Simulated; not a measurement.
# Y8Si15, r2SCAN: a self-consistent calculation at fixed positions

Program: an electronic-structure code (development build), plane waves with its own PAW datasets. The cell is a crystal's, with a point defect. It was generated, and needn't be a real material.

## Input

Lengths are in Å, energies in eV and positions fractional. Keys for the starting density, mixing and convergence are left out.

```yaml
crystal:
  lattice:
    - [7.624317, 0.073869, -0.104483]
    - [0.007502, 6.266366, 4.057954]
    - [-0.120442, -6.390319, 4.256572]
  atoms:
    - { symbol: "Y", position: [0.999246, 0.995181, 0.00273] }
    - { symbol: "Y", position: [0.490157, 0.001876, 0.008252] }
    - { symbol: "Y", position: [0.516247, 0.508999, 0.505868] }
    - { symbol: "Y", position: [0.259391, 0.749706, 0.248979] }
    - { symbol: "Y", position: [0.990377, 0.50939, 0.51098] }
    - { symbol: "Y", position: [0.756947, 0.760557, 0.262321] }
    - { symbol: "Y", position: [0.759429, 0.257018, 0.764168] }
    - { symbol: "Y", position: [0.253878, 0.254849, 0.75874] }
    - { symbol: Si, position: [0.500232, 0.417681, 0.086851] }
    - { symbol: Si, position: [0.010291, 0.41479, 0.07902] }
    - { symbol: Si, position: [0.755176, 0.160899, 0.319811] }
    - { symbol: Si, position: [0.505343, 0.919314, 0.600381] }
    - { symbol: Si, position: [0.253516, 0.146822, 0.320217] }
    - { symbol: Si, position: [0.245747, 0.667428, 0.826243] }
    - { symbol: Si, position: [0.750707, 0.681239, 0.836209] }
    - { symbol: Si, position: [0.262034, 0.334117, 0.16893] }
    - { symbol: Si, position: [0.744873, 0.337729, 0.169832] }
    - { symbol: Si, position: [0.746885, 0.833647, 0.673152] }
    - { symbol: Si, position: [0.490561, 0.083837, 0.419431] }
    - { symbol: Si, position: [0.243524, 0.838168, 0.667592] }
    - { symbol: Si, position: [0.994153, 0.08607, 0.411943] }
    - { symbol: Si, position: [0.005199, 0.581665, 0.907114] }
    - { symbol: Si, position: [0.502874, 0.609927, 0.923377] }
kpoints:
  mp_grid: { grid: [3, 3, 3], shift: [0.0, 0.5, 0.0] }
magnetization:
  spin_polarized: false
scf:
  occupations: { method: fermi_dirac }
  lower_state_search: "off"
hamiltonian:
  pseudopotentials: { kind: paw }
  xc: r2scan
basis:
  ecutwfc: 500
```

## Result

- Free energy: -40471.1640 eV per cell, -1759.6158 eV per atom (its zero depends on the PAW datasets)
- Energy extrapolated to zero smearing: -40471.0096 eV per cell
- Valence electrons: 148
- k-points at the start of the run: 14
- Spin: not polarised

Electrons near each atom are the smooth valence density's integral over a sphere (radii in Å: Y 1.40, Si 1.40). The spheres may overlap, only waves up to 11 Å⁻¹ are summed, and the values aren't ionic charges.

| Atom | Electrons |
|---|---|
| Y 1 | 9.05 |
| Y 2 | 9.11 |
| Y 3 | 9.04 |
| Y 4 | 9.04 |
| Y 5 | 9.00 |
| Y 6 | 9.00 |
| Y 7 | 8.99 |
| Y 8 | 9.01 |
| Si 9 | 4.16 |
| Si 10 | 4.04 |
| Si 11 | 4.18 |
| Si 12 | 4.14 |
| Si 13 | 4.19 |
| Si 14 | 4.23 |
| Si 15 | 4.29 |
| Si 16 | 4.18 |
| Si 17 | 4.18 |
| Si 18 | 4.13 |
| Si 19 | 4.08 |
| Si 20 | 3.86 |
| Si 21 | 3.86 |
| Si 22 | 4.18 |
| Si 23 | 4.08 |

Long-wave Fourier components of the smooth valence density, as its integral over the cell times exp(-iG·r), in electrons:

| h k l | d, Å | Re | Im |
|---|---|---|---|
| 1 0 0 | 7.621 | -3.18 | 0.79 |
| 0 0 1 | 7.043 | 4.08 | -1.12 |
| 0 1 0 | 6.851 | -1.76 | 0.42 |
| 0 1 -1 | 6.325 | 2.74 | 2.60 |
| 1 0 -1 | 5.261 | 2.14 | -2.26 |
| 1 -1 0 | 5.125 | -2.10 | 0.18 |
| 1 0 1 | 5.089 | 1.74 | -2.18 |
| 1 1 0 | 5.065 | -2.59 | -2.68 |
| 1 1 -1 | 4.914 | 1.15 | 4.28 |
| 1 -1 1 | 4.822 | 0.27 | -1.51 |
| 0 1 1 | 4.155 | 25.6 | -4.24 |
| 2 0 0 | 3.811 | -1.98 | 2.73 |
| 0 1 -2 | 3.807 | -1.06 | -1.57 |
| 0 2 -1 | 3.715 | -0.67 | 4.12 |

This state isn't known to be the ground state.
